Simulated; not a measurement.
# Sr2H4, PBE: a self-consistent calculation at fixed positions

Program: an electronic-structure code (development build), plane waves with its own PAW datasets. The cell is a known structure type with other elements put in, at an estimated volume. It was generated, and needn't be a real material.

## Input

Lengths are in Å, energies in eV and positions fractional. Keys for the starting density, mixing and convergence are left out.

```yaml
crystal:
  lattice:
    - [0.0, 3.99249, 0.0]
    - [3.99249, 0.0, 0.0]
    - [1.996245, 1.996245, -6.238885]
  atoms:
    - { symbol: Sr, position: [0.875, 0.125, 0.75] }
    - { symbol: Sr, position: [0.125, 0.875, 0.25] }
    - { symbol: H, position: [0.54103, 0.29103, 0.41794] }
    - { symbol: H, position: [0.29103, 0.54103, 0.91794] }
    - { symbol: H, position: [0.45897, 0.70897, 0.58206] }
    - { symbol: H, position: [0.70897, 0.45897, 0.08206] }
kpoints:
  mp_grid: { grid: [5, 5, 3], shift: [0.5, 0.5, 0.5] }
magnetization:
  spin_polarized: false
scf:
  occupations: { method: fermi_dirac }
  lower_state_search: "off"
hamiltonian:
  pseudopotentials: { kind: paw }
  xc: pbe
basis:
  ecutwfc: 420
```

## Result

- Free energy: -7151.0804 eV per cell, -1191.8467 eV per atom (its zero depends on the PAW datasets)
- Energy extrapolated to zero smearing: -7151.0577 eV per cell
- Valence electrons: 24
- k-points at the start of the run: 24
- Spin: not polarised

Electrons near each atom are the smooth valence density's integral over a sphere (radii in Å: Sr 1.40, H 0.66). The spheres may overlap, only waves up to 11 Å⁻¹ are summed, and the values aren't ionic charges.

| Atom | Electrons |
|---|---|
| Sr 1 | 7.98 |
| Sr 2 | 7.98 |
| H 3 | 0.56 |
| H 4 | 0.56 |
| H 5 | 0.56 |
| H 6 | 0.56 |

Long-wave Fourier components of the smooth valence density, as the integral over the cell of the density times exp(-iG·r), in electrons:

| h k l | d, Å | Re | Im |
|---|---|---|---|
| 0 1 0 | 3.803 | 6.05 | 0.00 |
| 0 1 1 | 3.803 | 6.05 | 0.00 |
| 1 0 0 | 3.803 | 6.05 | 0.00 |
| 1 0 1 | 3.803 | -6.05 | 0.00 |
| 0 0 2 | 3.119 | -7.96 | 0.00 |
| 0 1 2 | 2.880 | -6.29 | 0.00 |
| 0 1 -1 | 2.880 | -6.30 | 0.00 |
| 1 0 2 | 2.880 | -6.29 | 0.00 |
| 1 0 -1 | 2.880 | 6.30 | 0.00 |
| 1 1 0 | 2.572 | 8.81 | 0.00 |
| 1 1 2 | 2.572 | -8.81 | 0.00 |
| 1 -1 1 | 2.572 | -8.81 | 0.00 |
| 1 -1 -1 | 2.572 | 8.81 | 0.00 |
| 0 1 3 | 2.116 | -4.92 | 0.00 |

This state isn't known to be the ground state.
